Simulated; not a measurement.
# O4Ga6, r2SCAN: a self-consistent calculation at fixed positions

Program: an electronic-structure code (development build), plane waves with its own PAW datasets. The cell is a known structure type with other elements put in, at an estimated volume. It was generated, and needn't be a real material.

## Input

Lengths are in Å, energies in eV and positions fractional. Keys for the starting density, mixing and convergence are left out.

```yaml
crystal:
  lattice:
    - [-4.414563, 0.0, 2.569552]
    - [4.414563, 0.0, 2.569552]
    - [0.0, 6.429724, 2.569552]
  atoms:
    - { symbol: O, position: [0.767, 0.125, 0.108] }
    - { symbol: O, position: [0.233, 0.875, 0.892] }
    - { symbol: O, position: [0.875, 0.017, 0.608] }
    - { symbol: O, position: [0.625, 0.483, 0.392] }
    - { symbol: Ga, position: [0.52, 0.52, 0.0] }
    - { symbol: Ga, position: [0.27, 0.77, 0.5] }
    - { symbol: Ga, position: [0.193, 0.567, 0.24] }
    - { symbol: Ga, position: [0.807, 0.433, 0.76] }
    - { symbol: Ga, position: [0.317, 0.443, 0.74] }
    - { symbol: Ga, position: [0.183, 0.057, 0.26] }
kpoints:
  mp_grid: { grid: [4, 4, 3], shift: [0.0, 0.0, 0.0] }
magnetization:
  spin_polarized: false
scf:
  occupations: { method: fermi_dirac, width: 0.0528 }
  lower_state_search: "off"
hamiltonian:
  pseudopotentials: { kind: paw }
  xc: r2scan
basis:
  ecutwfc: 500
```

## Result

- Free energy: -25001.1441 eV per cell, -2500.1144 eV per atom (its zero depends on the PAW datasets)
- Energy extrapolated to zero smearing: -25001.1215 eV per cell
- Valence electrons: 102
- k-points at the start of the run: 17
- Spin: not polarised

Electrons near each atom are the smooth valence density's integral over a sphere (radii in Å: O 0.95, Ga 1.40). The spheres may overlap, only waves up to 11 Å⁻¹ are summed, and the values aren't ionic charges.

| Atom | Electrons |
|---|---|
| O 1 | 5.39 |
| O 2 | 5.39 |
| O 3 | 5.39 |
| O 4 | 5.39 |
| Ga 5 | 12.34 |
| Ga 6 | 12.34 |
| Ga 7 | 12.08 |
| Ga 8 | 12.08 |
| Ga 9 | 12.08 |
| Ga 10 | 12.08 |

Long-wave Fourier components of the smooth valence density, as its integral over the cell times exp(-iG·r), in electrons:

| h k l | d, Å | Re | Im |
|---|---|---|---|
| 0 1 0 | 4.198 | -20.8 | 3.27 |
| 0 1 1 | 4.198 | -3.28 | -20.8 |
| 1 0 0 | 4.198 | -3.27 | -20.8 |
| 1 0 1 | 4.198 | -20.8 | 3.28 |
| 1 -1 1 | 3.639 | 8.40 | 0.00 |
| 1 -1 -1 | 3.639 | 8.40 | 0.00 |
| 0 0 2 | 3.215 | -14.4 | 0.00 |
| 0 1 2 | 3.084 | 4.58 | 9.54 |
| 0 1 -1 | 3.084 | -9.54 | 4.58 |
| 1 0 2 | 3.084 | -9.54 | 4.58 |
| 1 0 -1 | 3.084 | 4.58 | 9.54 |
| 1 -1 2 | 2.599 | 15.3 | 0.00 |
| 1 -1 -2 | 2.599 | -15.3 | 0.00 |
| 1 -2 0 | 2.505 | -1.60 | 6.78 |

This state isn't known to be the ground state.
